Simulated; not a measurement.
# O2Nd2In4, PBE: a self-consistent calculation at fixed positions

Program: an electronic-structure code (development build), plane waves with its own PAW datasets. The cell is a known structure type with other elements put in, then strained and with its atoms displaced. It was generated, and needn't be a real material.

## Input

Lengths are in Å, energies in eV and positions fractional. Keys for the starting density, mixing and convergence are left out.

```yaml
crystal:
  lattice:
    - [4.313122, -0.0395, 0.075502]
    - [2.201759, -4.86451, 0.040682]
    - [-0.133939, 0.004545, -7.616861]
  atoms:
    - { symbol: O, position: [0.786241, 0.424928, 0.741144] }
    - { symbol: O, position: [0.213267, 0.571812, 0.246222] }
    - { symbol: Nd, position: [0.076069, 0.873932, 0.752183] }
    - { symbol: Nd, position: [0.949639, 0.125998, 0.250307] }
    - { symbol: In, position: [0.365617, 0.28973, 0.948871] }
    - { symbol: In, position: [0.648009, 0.707203, 0.449568] }
    - { symbol: In, position: [0.636834, 0.691938, 0.048433] }
    - { symbol: In, position: [0.352656, 0.288725, 0.549104] }
kpoints:
  mp_grid: { grid: [5, 4, 3], shift: [0.5, 0.0, 0.0] }
magnetization:
  spin_polarized: false
scf:
  occupations: { method: fermi_dirac }
  lower_state_search: "off"
hamiltonian:
  pseudopotentials: { kind: paw }
  xc: pbe
basis:
  ecutwfc: 420
```

## Result

- Free energy: -38183.7943 eV per cell, -4772.9743 eV per atom (its zero depends on the PAW datasets)
- Energy extrapolated to zero smearing: -38183.1379 eV per cell
- Valence electrons: 92
- k-points at the start of the run: 31
- Spin: not polarised

Electrons near each atom are the smooth valence density's integral over a sphere (radii in Å: O 0.95, Nd 1.40, In 1.40). The spheres may overlap, only waves up to 11 Å⁻¹ are summed, and the values aren't ionic charges.

| Atom | Electrons |
|---|---|
| O 1 | 5.46 |
| O 2 | 5.46 |
| Nd 3 | 11.58 |
| Nd 4 | 11.58 |
| In 5 | 11.54 |
| In 6 | 11.53 |
| In 7 | 11.54 |
| In 8 | 11.54 |

Long-wave Fourier components of the smooth valence density, as its integral over the cell times exp(-iG·r), in electrons:

| h k l | d, Å | Re | Im |
|---|---|---|---|
| 0 0 1 | 7.613 | -0.04 | 0.09 |
| 0 1 0 | 4.844 | -6.93 | -0.53 |
| 0 1 -1 | 4.088 | -3.69 | -0.34 |
| 0 1 1 | 4.086 | 2.37 | 0.51 |
| 1 1 0 | 3.966 | -2.69 | -1.91 |
| 1 0 0 | 3.912 | -4.94 | -1.19 |
| 0 0 2 | 3.807 | 2.57 | -0.14 |
| 1 1 -1 | 3.565 | 7.07 | -0.27 |
| 1 0 -1 | 3.525 | -5.69 | 0.30 |
| 1 1 1 | 3.471 | -3.28 | 0.33 |
| 1 0 1 | 3.436 | 3.63 | -0.90 |
| 0 1 -2 | 2.994 | -7.56 | -1.17 |
| 0 1 2 | 2.992 | -8.31 | 0.95 |
| 1 1 -2 | 2.792 | -25.0 | 0.82 |

This state isn't known to be the ground state.
